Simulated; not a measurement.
# Sn3NiSrS4Si2, a composed functional: a self-consistent calculation at fixed positions

Program: an electronic-structure code (development build), plane waves with its own PAW datasets. The cell is a stack of two films. It was generated, and needn't be a real material.

## Input

Lengths are in Å, energies in eV and positions fractional. Keys for the starting density, mixing and convergence are left out.

```yaml
crystal:
  lattice:
    - [5.285766, 0.012942, 0.03395]
    - [2.44348, -5.366448, 0.002433]
    - [0.061348, 0.023705, 9.585547]
  atoms:
    - { symbol: Sn, position: [0.54417, 0.089268, 0.414089] }
    - { symbol: Sn, position: [0.192125, 0.952682, 0.158068] }
    - { symbol: Sn, position: [0.783059, 0.585315, 0.246624] }
    - { symbol: Ni, position: [0.043516, 0.212307, 0.3258] }
    - { symbol: Sr, position: [0.452147, 0.387422, 0.036348] }
    - { symbol: S, position: [0.074497, 0.192522, 0.930924] }
    - { symbol: S, position: [0.219473, 0.116962, 0.563226] }
    - { symbol: S, position: [0.813218, 0.890597, 0.673014] }
    - { symbol: S, position: [0.394471, 0.576663, 0.780286] }
    - { symbol: Si, position: [0.091579, 0.938294, 0.733763] }
    - { symbol: Si, position: [0.526019, 0.225146, 0.622777] }
kpoints:
  mp_grid: { grid: [4, 4, 2], shift: [0.0, 0.0, 0.5] }
magnetization:
  spin_polarized: false
scf:
  occupations: { method: fermi_dirac }
  lower_state_search: "off"
hamiltonian:
  pseudopotentials: { kind: paw }
  xc: { exchange: b88, correlation: pbe }
basis:
  ecutwfc: 420
```

## Result

- Free energy: -32432.0766 eV per cell, -2948.3706 eV per atom (its zero depends on the PAW datasets)
- Energy extrapolated to zero smearing: -32432.0075 eV per cell
- Valence electrons: 102
- k-points at the start of the run: 16
- Spin: not polarised

Electrons near each atom are the smooth valence density's integral over a sphere (radii in Å: Sn 1.40, Ni 1.38, Sr 1.40, S 1.32, Si 1.40). The spheres may overlap, only waves up to 11 Å⁻¹ are summed, and the values aren't ionic charges.

| Atom | Electrons |
|---|---|
| Sn 1 | 12.79 |
| Sn 2 | 12.51 |
| Sn 3 | 12.36 |
| Ni 4 | 18.18 |
| Sr 5 | 8.09 |
| S 6 | 5.34 |
| S 7 | 5.91 |
| S 8 | 6.07 |
| S 9 | 5.49 |
| Si 10 | 4.67 |
| Si 11 | 4.41 |

Long-wave Fourier components of the smooth valence density, as its integral over the cell times exp(-iG·r), in electrons:

| h k l | d, Å | Re | Im |
|---|---|---|---|
| 0 0 1 | 9.585 | -7.46 | -27.7 |
| 0 1 0 | 5.372 | 16.2 | -21.5 |
| 1 0 0 | 4.816 | 7.04 | -8.65 |
| 0 0 2 | 4.792 | -16.3 | 4.65 |
| 0 1 -1 | 4.696 | -3.13 | 12.2 |
| 0 1 1 | 4.677 | -23.9 | 6.41 |
| 1 1 0 | 4.667 | -2.28 | -19.8 |
| 1 0 1 | 4.327 | 2.11 | -19.7 |
| 1 0 -1 | 4.280 | -1.26 | 3.78 |
| 1 1 1 | 4.211 | -9.86 | 6.28 |
| 1 1 -1 | 4.181 | 40.3 | -11.2 |
| 0 1 -2 | 3.585 | -13.0 | -9.21 |
| 0 1 2 | 3.568 | 22.4 | -11.0 |
| 1 0 2 | 3.421 | -22.2 | -1.67 |

This state isn't known to be the ground state.
